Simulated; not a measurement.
# BaO5B2Cu, a composed functional: a self-consistent calculation at fixed positions

Program: an electronic-structure code (development build), plane waves with its own PAW datasets. The cell is a crystal's, with a point defect. It was generated, and needn't be a real material. It carries a charge of -1 e.

## Input

Lengths are in Å, energies in eV and positions fractional. Keys for the starting density, mixing and convergence are left out.

```yaml
crystal:
  lattice:
    - [3.307935, 4.726773, 0.179881]
    - [3.24074, -4.679228, -0.081053]
    - [0.368732, -0.109294, -4.086868]
  atoms:
    - { symbol: Ba, position: [0.972896, 0.984556, 0.01855] }
    - { symbol: O, position: [0.468892, 0.87217, 0.599086] }
    - { symbol: B, position: [0.139892, 0.521303, 0.389854] }
    - { symbol: O, position: [0.255682, 0.758215, 0.502305] }
    - { symbol: O, position: [0.520608, 0.076712, 0.812546] }
    - { symbol: B, position: [0.920839, 0.47565, 0.217054] }
    - { symbol: O, position: [0.663033, 0.735174, 0.542211] }
    - { symbol: O, position: [0.229611, 0.321802, 0.476677] }
    - { symbol: Cu, position: [0.582574, 0.396705, 0.513038] }
kpoints:
  mp_grid: { grid: [2, 2, 3], shift: [0, 0, 0] }
magnetization:
  spin_polarized: false
scf:
  occupations: { method: gaussian, width: 0.1814 }
hamiltonian:
  pseudopotentials: { kind: paw }
  xc:
    exchange: pbe
    correlation: pbe
    exx: [{ coeff: 0.197, omega: 1.191 }, { coeff: 0.063 }]
total_charge: -1
basis:
  ecutwfc: 420
```

## Result

The hybrid ran on the mesh above. Its free energy and density were then corrected to a 4×4×5 mesh, by adding the change that a PBE run showed between the two meshes.

- Free energy: -15705.2857 eV per cell, -1745.0317 eV per atom (its zero depends on the PAW datasets)
- Valence electrons: 66
- k-points at the start of the run: 8
- Spin: not polarised

Electrons near each atom are the smooth valence density's integral over a sphere (radii in Å: Ba 1.40, O 0.95, B 1.15, Cu 1.40). The spheres may overlap, only waves up to 11 Å⁻¹ are summed, and the values aren't ionic charges.

| Atom | Electrons |
|---|---|
| Ba 1 | 7.41 |
| O 2 | 6.17 |
| B 3 | 4.77 |
| O 4 | 6.25 |
| O 5 | 5.67 |
| B 6 | 3.07 |
| O 7 | 5.66 |
| O 8 | 5.84 |
| Cu 9 | 19.14 |

Long-wave Fourier components of the smooth valence density, as the integral over the cell of the density times exp(-iG·r), in electrons:

| h k l | d, Å | Re | Im |
|---|---|---|---|
| 1 0 0 | 5.410 | -17.7 | 2.80 |
| 0 1 0 | 5.315 | -5.89 | -2.73 |
| 1 -1 0 | 4.697 | 3.79 | -8.21 |
| 0 0 1 | 4.087 | -28.9 | 5.69 |
| 0 1 1 | 3.395 | 17.4 | 7.91 |
| 1 0 1 | 3.311 | 17.9 | -10.5 |
| 1 1 0 | 3.265 | 6.65 | 0.51 |
| 1 0 -1 | 3.214 | 22.0 | 11.2 |
| 1 -1 -1 | 3.171 | -4.88 | 9.48 |
| 0 1 -1 | 3.104 | 18.3 | -5.48 |
| 1 -1 1 | 3.003 | -2.90 | 2.82 |
| 2 -1 0 | 2.845 | 10.9 | 17.6 |
| 1 -2 0 | 2.803 | 2.82 | 16.4 |
| 2 0 0 | 2.705 | 7.60 | -15.5 |

This state isn't known to be the ground state.
